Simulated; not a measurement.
# RuMn, a composed functional: a self-consistent calculation at fixed positions

Program: an electronic-structure code (development build), plane waves with its own PAW datasets. The cell is a known structure type with other elements put in, then strained and with its atoms displaced. It was generated, and needn't be a real material.

## Input

Lengths are in Å, energies in eV and positions fractional. Keys for the starting density, mixing and convergence are left out.

```yaml
crystal:
  lattice:
    - [2.977218, -0.023082, -0.003684]
    - [-0.023082, 2.960323, 0.053916]
    - [-0.003744, 0.054787, 2.973704]
  atoms:
    - { symbol: Ru, position: [0.949962, 0.004648, 0.996876] }
    - { symbol: Mn, position: [0.455034, 0.473723, 0.47536] }
kpoints:
  mp_grid: { grid: [4, 4, 4], shift: [0, 0, 0] }
magnetization:
  spin_polarized: false
scf:
  occupations: { method: fermi_dirac }
hamiltonian:
  pseudopotentials: { kind: paw }
  xc:
    exchange: pbe
    correlation: pbe
    exx: [{ coeff: 0.338, omega: 0.464 }, { coeff: 0.075 }]
basis:
  ecutwfc: 420
```

## Result

The hybrid ran on the mesh above. Its free energy and density were then corrected to a 6×6×6 mesh, by adding the change that a PBE run showed between the two meshes.

- Free energy: -9775.7764 eV per cell, -4887.8882 eV per atom (its zero depends on the PAW datasets)
- Valence electrons: 31
- k-points at the start of the run: 36
- Spin: not polarised

Electrons near each atom are the smooth valence density's integral over a sphere (radii in Å: Ru 1.40, Mn 1.40). The spheres may overlap, only waves up to 11 Å⁻¹ are summed, and the values aren't ionic charges.

| Atom | Electrons |
|---|---|
| Ru 1 | 15.35 |
| Mn 2 | 14.87 |

Long-wave Fourier components of the smooth valence density, as its integral over the cell times exp(-iG·r), in electrons:

| h k l | d, Å | Re | Im |
|---|---|---|---|
| 1 0 0 | 2.977 | -0.82 | 0.08 |
| 0 0 1 | 2.972 | -0.64 | -1.42 |
| 0 1 0 | 2.959 | -0.63 | -1.99 |
| 0 1 1 | 2.136 | 13.9 | 2.43 |
| 1 -1 0 | 2.115 | 13.7 | 3.03 |
| 1 0 -1 | 2.106 | 13.7 | 2.80 |
| 1 0 1 | 2.101 | 12.9 | 5.33 |
| 1 1 0 | 2.082 | 12.8 | 5.06 |
| 0 1 -1 | 2.059 | 13.6 | -0.21 |
| 1 -1 -1 | 1.746 | -2.22 | 1.65 |
| 1 1 1 | 1.725 | -1.11 | -2.29 |
| 1 -1 1 | 1.701 | -2.09 | -0.19 |
| 1 1 -1 | 1.686 | -1.95 | -0.71 |
| 2 0 0 | 1.488 | 6.63 | 4.43 |

This state isn't known to be the ground state.
